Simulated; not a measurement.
# Sn2Y2Hg2, PBE: a self-consistent calculation at fixed positions

Program: an electronic-structure code (development build), plane waves with its own PAW datasets. The cell is a known structure type with other elements put in, then strained and with its atoms displaced. It was generated, and needn't be a real material.

## Input

Lengths are in Å, energies in eV and positions fractional. Keys for the starting density, mixing and convergence are left out.

```yaml
crystal:
  lattice:
    - [2.507171, 4.114943, -0.048924]
    - [-2.283441, 3.985772, -0.063724]
    - [0.02354, -0.10344, 7.747982]
  atoms:
    - { symbol: Sn, position: [0.655217, 0.653252, 0.477387] }
    - { symbol: Sn, position: [0.350861, 0.320849, 0.965195] }
    - { symbol: "Y", position: [0.988753, 0.995335, 0.261359] }
    - { symbol: "Y", position: [0.985877, 0.997364, 0.746325] }
    - { symbol: Hg, position: [0.672242, 0.680969, 0.049233] }
    - { symbol: Hg, position: [0.335779, 0.332517, 0.573664] }
kpoints:
  mp_grid: { grid: [4, 5, 3], shift: [0.5, 0.5, 0.5] }
magnetization:
  spin_polarized: false
scf:
  occupations: { method: fermi_dirac }
  lower_state_search: "off"
hamiltonian:
  pseudopotentials: { kind: paw }
  xc: pbe
basis:
  ecutwfc: 420
```

## Result

- Free energy: -47374.8510 eV per cell, -7895.8085 eV per atom (its zero depends on the PAW datasets)
- Energy extrapolated to zero smearing: -47374.7683 eV per cell
- Valence electrons: 90
- k-points at the start of the run: 30
- Spin: not polarised

Electrons near each atom are the smooth valence density's integral over a sphere (radii in Å: Sn 1.40, Y 1.40, Hg 1.40). The spheres may overlap, only waves up to 11 Å⁻¹ are summed, and the values aren't ionic charges.

| Atom | Electrons |
|---|---|
| Sn 1 | 12.38 |
| Sn 2 | 12.37 |
| Y 3 | 8.83 |
| Y 4 | 8.88 |
| Hg 5 | 18.75 |
| Hg 6 | 18.78 |

Long-wave Fourier components of the smooth valence density, as its integral over the cell times exp(-iG·r), in electrons:

| h k l | d, Å | Re | Im |
|---|---|---|---|
| 0 0 1 | 7.746 | -0.02 | 3.61 |
| 1 0 0 | 4.221 | -12.9 | 1.81 |
| 1 1 0 | 4.045 | -11.3 | 2.01 |
| 0 1 0 | 4.023 | -10.2 | 0.11 |
| 0 0 2 | 3.873 | 26.1 | -13.0 |
| 1 0 -1 | 3.719 | -12.9 | 9.60 |
| 1 0 1 | 3.694 | 11.5 | 6.20 |
| 1 1 -1 | 3.627 | 8.58 | -4.26 |
| 0 1 -1 | 3.600 | -11.1 | 8.88 |
| 1 1 1 | 3.546 | -15.5 | -6.11 |
| 0 1 1 | 3.542 | 13.7 | 6.01 |
| 1 0 -2 | 2.865 | -25.1 | -3.27 |
| 1 0 2 | 2.842 | -27.4 | 7.52 |
| 1 1 -2 | 2.837 | -26.8 | -10.2 |

This state isn't known to be the ground state.
